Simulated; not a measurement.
# Gd2C2Sr2, PBE: a self-consistent calculation at fixed positions

Program: an electronic-structure code (development build), plane waves with its own PAW datasets. The cell is a known structure type with other elements put in, then strained and with its atoms displaced. It was generated, and needn't be a real material.

## Input

Lengths are in Å, energies in eV and positions fractional. Keys for the starting density, mixing and convergence are left out.

```yaml
crystal:
  lattice:
    - [-0.009842, 3.837196, 0.002068]
    - [3.529268, -1.92773, -0.010778]
    - [0.560083, -0.006939, -10.226233]
  atoms:
    - { symbol: Gd, position: [0.14874, 0.298242, 0.863448] }
    - { symbol: Gd, position: [0.854397, 0.698942, 0.131589] }
    - { symbol: C, position: [0.407468, 0.839249, 0.97215] }
    - { symbol: C, position: [0.570217, 0.146722, 0.032488] }
    - { symbol: Sr, position: [0.178769, 0.342887, 0.325725] }
    - { symbol: Sr, position: [0.840655, 0.65813, 0.665764] }
kpoints:
  mp_grid: { grid: [5, 5, 2], shift: [0.5, 0.5, 0.0] }
magnetization:
  spin_polarized: false
scf:
  occupations: { method: fermi_dirac }
  lower_state_search: "off"
hamiltonian:
  pseudopotentials: { kind: paw }
  xc: pbe
basis:
  ecutwfc: 420
```

## Result

- Free energy: -26239.0670 eV per cell, -4373.1778 eV per atom (its zero depends on the PAW datasets)
- Energy extrapolated to zero smearing: -26238.3296 eV per cell
- Valence electrons: 64
- k-points at the start of the run: 26
- Spin: not polarised

Electrons near each atom are the smooth valence density's integral over a sphere (radii in Å: Gd 1.40, C 1.06, Sr 1.40). The spheres may overlap, only waves up to 11 Å⁻¹ are summed, and the values aren't ionic charges.

| Atom | Electrons |
|---|---|
| Gd 1 | 16.14 |
| Gd 2 | 16.19 |
| C 3 | 4.35 |
| C 4 | 4.35 |
| Sr 5 | 8.18 |
| Sr 6 | 8.17 |

Long-wave Fourier components of the smooth valence density, as its integral over the cell times exp(-iG·r), in electrons:

| h k l | d, Å | Re | Im |
|---|---|---|---|
| 0 0 1 | 10.225 | 21.4 | 0.01 |
| 0 0 2 | 5.112 | -4.76 | -0.70 |
| 0 1 0 | 3.518 | -10.2 | 0.10 |
| 0 0 3 | 3.408 | -3.99 | -0.25 |
| 0 1 1 | 3.387 | 8.72 | 0.24 |
| 1 -1 0 | 3.376 | 13.3 | -0.66 |
| 1 0 0 | 3.362 | 14.2 | -0.76 |
| 0 1 -1 | 3.270 | -7.04 | 0.05 |
| 1 -1 -1 | 3.233 | 8.33 | -0.08 |
| 1 0 1 | 3.219 | 8.56 | 0.25 |
| 1 -1 1 | 3.179 | -4.60 | -0.23 |
| 1 0 -1 | 3.169 | -4.00 | -0.75 |
| 0 1 2 | 2.979 | 30.2 | 1.29 |
| 1 -1 -2 | 2.855 | 16.4 | -1.39 |

This state isn't known to be the ground state.
